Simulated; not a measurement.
# Sm3In3Mg3, PBE: a self-consistent calculation at fixed positions

Program: an electronic-structure code (development build), plane waves with its own PAW datasets. The cell is strained, with displaced atoms. It was generated, and needn't be a real material.

## Input

Lengths are in Å, energies in eV and positions fractional. Keys for the starting density, mixing and convergence are left out.

```yaml
crystal:
  lattice:
    - [3.77821, 6.574519, 0.18382]
    - [-4.053231, 6.733303, 0.033642]
    - [0.092774, 0.077561, 4.928121]
  atoms:
    - { symbol: Sm, position: [0.573367, 0.433451, 0.035544] }
    - { symbol: Sm, position: [0.434847, 0.060555, 0.010827] }
    - { symbol: Sm, position: [0.002763, 0.527043, 0.951173] }
    - { symbol: In, position: [0.025942, 0.018257, 0.019439] }
    - { symbol: Mg, position: [0.229496, 0.79487, 0.507215] }
    - { symbol: Mg, position: [0.759561, 0.024146, 0.523303] }
    - { symbol: Mg, position: [0.983123, 0.271097, 0.437619] }
    - { symbol: In, position: [0.361728, 0.34362, 0.478562] }
    - { symbol: In, position: [0.620754, 0.695804, 0.509942] }
kpoints:
  mp_grid: { grid: [3, 3, 4], shift: [0.0, 0.5, 0.0] }
magnetization:
  spin_polarized: false
scf:
  occupations: { method: fermi_dirac }
  lower_state_search: "off"
hamiltonian:
  pseudopotentials: { kind: paw }
  xc: pbe
basis:
  ecutwfc: 420
```

## Result

- Free energy: -47286.9457 eV per cell, -5254.1051 eV per atom (its zero depends on the PAW datasets)
- Energy extrapolated to zero smearing: -47285.6740 eV per cell
- Valence electrons: 117
- k-points at the start of the run: 19
- Spin: not polarised

Electrons near each atom are the smooth valence density's integral over a sphere (radii in Å: Sm 1.40, In 1.40, Mg 1.40). The spheres may overlap, only waves up to 11 Å⁻¹ are summed, and the values aren't ionic charges.

| Atom | Electrons |
|---|---|
| Sm 1 | 13.69 |
| Sm 2 | 13.67 |
| Sm 3 | 13.64 |
| In 4 | 11.51 |
| Mg 5 | 8.91 |
| Mg 6 | 8.88 |
| Mg 7 | 8.94 |
| In 8 | 11.63 |
| In 9 | 11.52 |

Long-wave Fourier components of the smooth valence density, as its integral over the cell times exp(-iG·r), in electrons:

| h k l | d, Å | Re | Im |
|---|---|---|---|
| 0 1 0 | 6.868 | -1.89 | -10.2 |
| 1 1 0 | 6.647 | 0.34 | -2.63 |
| 1 0 0 | 6.622 | -4.88 | -1.31 |
| 0 0 1 | 4.923 | 0.71 | -3.52 |
| 1 0 1 | 4.048 | 2.92 | 1.12 |
| 0 1 -1 | 4.034 | 5.49 | -7.30 |
| 1 1 1 | 4.021 | -7.82 | -6.18 |
| 0 1 1 | 3.970 | -8.05 | -8.56 |
| 1 2 0 | 3.927 | 15.1 | 4.78 |
| 1 -1 0 | 3.911 | 5.64 | -2.40 |
| 1 1 -1 | 3.895 | -0.99 | 4.24 |
| 1 0 -1 | 3.860 | 5.09 | -3.78 |
| 2 1 0 | 3.788 | 7.86 | -5.97 |
| 0 2 0 | 3.434 | 14.7 | 1.64 |

This state isn't known to be the ground state.
